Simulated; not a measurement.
# Se2Lu2, r2SCAN: a self-consistent calculation at fixed positions

Program: an electronic-structure code (development build), plane waves with its own PAW datasets. The cell is strained, with displaced atoms. It was generated, and needn't be a real material.

## Input

Lengths are in Å, energies in eV and positions fractional. Keys for the starting density, mixing and convergence are left out.

```yaml
crystal:
  lattice:
    - [-2.792158, 5.615635, 2.84072]
    - [2.656781, -0.04225, 2.789843]
    - [2.748549, 2.853021, -0.134018]
  atoms:
    - { symbol: Se, position: [0.254758, 0.685734, 0.49327] }
    - { symbol: Se, position: [0.7618, 0.225529, 0.478103] }
    - { symbol: Lu, position: [0.99103, 0.031054, 0.000973] }
    - { symbol: Lu, position: [0.499524, 0.521429, 0.041997] }
kpoints:
  mp_grid: { grid: [3, 5, 5], shift: [0.5, 0.0, 0.0] }
magnetization:
  spin_polarized: false
scf:
  occupations: { method: fermi_dirac, width: 0.0477 }
  lower_state_search: "off"
hamiltonian:
  pseudopotentials: { kind: paw }
  xc: r2scan
basis:
  ecutwfc: 500
```

## Result

- Free energy: -40449.4048 eV per cell, -10112.3512 eV per atom (its zero depends on the PAW datasets)
- Energy extrapolated to zero smearing: -40449.3956 eV per cell
- Valence electrons: 82
- k-points at the start of the run: 38
- Spin: not polarised

Electrons near each atom are the smooth valence density's integral over a sphere (radii in Å: Se 1.40, Lu 1.40). The spheres may overlap, only waves up to 11 Å⁻¹ are summed, and the values aren't ionic charges.

| Atom | Electrons |
|---|---|
| Se 1 | 15.40 |
| Se 2 | 15.37 |
| Lu 3 | 23.02 |
| Lu 4 | 23.04 |

Long-wave Fourier components of the smooth valence density, as its integral over the cell times exp(-iG·r), in electrons:

| h k l | d, Å | Re | Im |
|---|---|---|---|
| 1 0 0 | 6.520 | 0.61 | 1.19 |
| 1 0 1 | 3.476 | 1.23 | 5.81 |
| 0 1 0 | 3.415 | -3.03 | -1.91 |
| 0 0 1 | 3.360 | 12.6 | -7.03 |
| 0 1 1 | 3.268 | 2.74 | 4.04 |
| 2 0 0 | 3.260 | 13.0 | 4.56 |
| 1 -1 0 | 3.216 | 13.5 | 14.4 |
| 1 1 1 | 3.156 | 12.5 | -16.5 |
| 1 1 0 | 2.865 | 53.6 | 0.17 |
| 2 0 1 | 2.839 | 53.7 | -2.78 |
| 1 -1 -1 | 2.733 | 49.1 | 2.15 |
| 1 0 -1 | 2.659 | -0.85 | -3.02 |
| 2 1 1 | 2.546 | -1.18 | 3.94 |
| 2 -1 0 | 2.543 | 0.90 | 1.93 |

This state isn't known to be the ground state.
